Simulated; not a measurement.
# Gd2Si4Ni4, PBE: a self-consistent calculation at fixed positions

Program: an electronic-structure code (development build), plane waves with its own PAW datasets. The cell is disordered. It was generated, and needn't be a real material.

## Input

Lengths are in Å, energies in eV and positions fractional. Keys for the starting density, mixing and convergence are left out.

```yaml
crystal:
  lattice:
    - [5.651471, 0.653323, -0.877991]
    - [-0.706429, 5.147245, 0.208052]
    - [0.489563, -0.21391, 5.352865]
  atoms:
    - { symbol: Gd, position: [0.574625, 0.327284, 0.871116] }
    - { symbol: Gd, position: [0.731312, 0.629956, 0.390851] }
    - { symbol: Si, position: [0.273367, 0.675158, 0.48648] }
    - { symbol: Si, position: [0.209977, 0.673492, 0.891816] }
    - { symbol: Si, position: [0.291329, 0.250619, 0.432295] }
    - { symbol: Si, position: [0.388668, 0.931189, 0.182923] }
    - { symbol: Ni, position: [0.044768, 0.98676, 0.6436] }
    - { symbol: Ni, position: [0.758558, 0.833852, 0.910429] }
    - { symbol: Ni, position: [0.116978, 0.258772, 0.99992] }
    - { symbol: Ni, position: [0.839962, 0.130019, 0.276362] }
kpoints:
  mp_grid: { grid: [3, 4, 4], shift: [0.5, 0.5, 0.5] }
magnetization:
  spin_polarized: false
scf:
  occupations: { method: fermi_dirac }
  lower_state_search: "off"
hamiltonian:
  pseudopotentials: { kind: paw }
  xc: pbe
basis:
  ecutwfc: 420
```

## Result

- Free energy: -44552.4107 eV per cell, -4455.2411 eV per atom (its zero depends on the PAW datasets)
- Energy extrapolated to zero smearing: -44551.5776 eV per cell
- Valence electrons: 124
- k-points at the start of the run: 24
- Spin: not polarised

Electrons near each atom are the smooth valence density's integral over a sphere (radii in Å: Gd 1.40, Si 1.40, Ni 1.38). The spheres may overlap, only waves up to 11 Å⁻¹ are summed, and the values aren't ionic charges.

| Atom | Electrons |
|---|---|
| Gd 1 | 16.04 |
| Gd 2 | 16.09 |
| Si 3 | 3.94 |
| Si 4 | 3.74 |
| Si 5 | 3.74 |
| Si 6 | 3.91 |
| Ni 7 | 18.06 |
| Ni 8 | 17.63 |
| Ni 9 | 17.81 |
| Ni 10 | 17.70 |

Long-wave Fourier components of the smooth valence density, as its integral over the cell times exp(-iG·r), in electrons:

| h k l | d, Å | Re | Im |
|---|---|---|---|
| 1 0 0 | 5.741 | 20.0 | 26.5 |
| 0 0 1 | 5.367 | 14.1 | 4.69 |
| 0 1 0 | 5.197 | 17.8 | -11.8 |
| 1 0 -1 | 4.059 | -15.7 | 0.54 |
| 1 -1 0 | 3.908 | 40.4 | 8.31 |
| 1 1 0 | 3.800 | 8.93 | -4.15 |
| 1 0 1 | 3.795 | 6.27 | -2.64 |
| 0 1 -1 | 3.760 | 3.81 | -20.9 |
| 0 1 1 | 3.708 | -7.82 | -11.1 |
| 1 -1 -1 | 3.214 | -13.8 | -0.63 |
| 1 1 -1 | 3.185 | -7.73 | 4.86 |
| 1 -1 1 | 3.107 | 20.6 | 28.9 |
| 1 1 1 | 3.025 | -28.6 | 11.1 |
| 2 0 0 | 2.871 | -12.6 | -16.1 |

This state isn't known to be the ground state.
